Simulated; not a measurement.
# SnTiPt, HSE06: a self-consistent calculation at fixed positions

Program: an electronic-structure code (development build), plane waves with its own PAW datasets. The cell is strained, with displaced atoms. It was generated, and needn't be a real material.

## Input

Lengths are in Å, energies in eV and positions fractional. Keys for the starting density, mixing and convergence are left out.

```yaml
crystal:
  lattice:
    - [0.00761, 3.186536, 3.179513]
    - [3.180471, 0.00578, 3.181343]
    - [3.183703, 3.191598, 0.002548]
  atoms:
    - { symbol: Sn, position: [0.500557, 0.46063, 0.459603] }
    - { symbol: Ti, position: [0.025124, 0.948382, 0.995858], spin: 1.0 }
    - { symbol: Pt, position: [0.310122, 0.257992, 0.192288] }
kpoints:
  mp_grid: { grid: [3, 3, 3], shift: [0, 0, 0] }
magnetization:
  spin_polarized: true
scf:
  occupations: { method: cold, width: 0.0997 }
hamiltonian:
  pseudopotentials: { kind: paw }
  xc: hse06
basis:
  ecutwfc: 420
```

## Result

The hybrid ran on the mesh above. Its free energy and density were then corrected to a 5×5×5 mesh, by adding the change that a PBE run showed between the two meshes.

- Free energy: -21054.5434 eV per cell, -7018.1811 eV per atom (its zero depends on the PAW datasets)
- Valence electrons: 44
- k-points at the start of the run: 14
- Spin: collinear, with every site's spin moment under 0.01 μB

Electrons near each atom are the smooth valence density's integral over a sphere (radii in Å: Sn 1.40, Ti 1.40, Pt 1.40). The spheres may overlap, only waves up to 11 Å⁻¹ are summed, and the values aren't ionic charges.

| Atom | Electrons |
|---|---|
| Sn 1 | 12.41 |
| Ti 2 | 10.64 |
| Pt 3 | 17.24 |

Long-wave Fourier components of the smooth valence density, as the integral over the cell of the density times exp(-iG·r), in electrons:

| h k l | d, Å | Re | Im |
|---|---|---|---|
| 1 1 1 | 3.679 | 0.64 | 9.82 |
| 0 0 1 | 3.675 | 3.63 | -14.1 |
| 0 1 0 | 3.671 | -2.08 | -12.4 |
| 1 0 0 | 3.668 | -6.08 | -13.1 |
| 1 0 1 | 3.186 | 4.24 | 1.30 |
| 1 1 0 | 3.179 | 5.26 | 8.07 |
| 0 1 1 | 3.178 | 3.62 | 3.15 |
| 1 1 2 | 2.254 | 17.1 | 7.55 |
| 2 1 1 | 2.251 | 17.7 | -0.23 |
| 0 1 -1 | 2.250 | 18.3 | -1.49 |
| 1 2 1 | 2.249 | 16.7 | 5.88 |
| 1 -1 0 | 2.246 | 17.8 | -6.45 |
| 1 0 -1 | 2.246 | 16.8 | -7.66 |
| 2 1 2 | 1.923 | 0.47 | -8.84 |

This state isn't known to be the ground state.
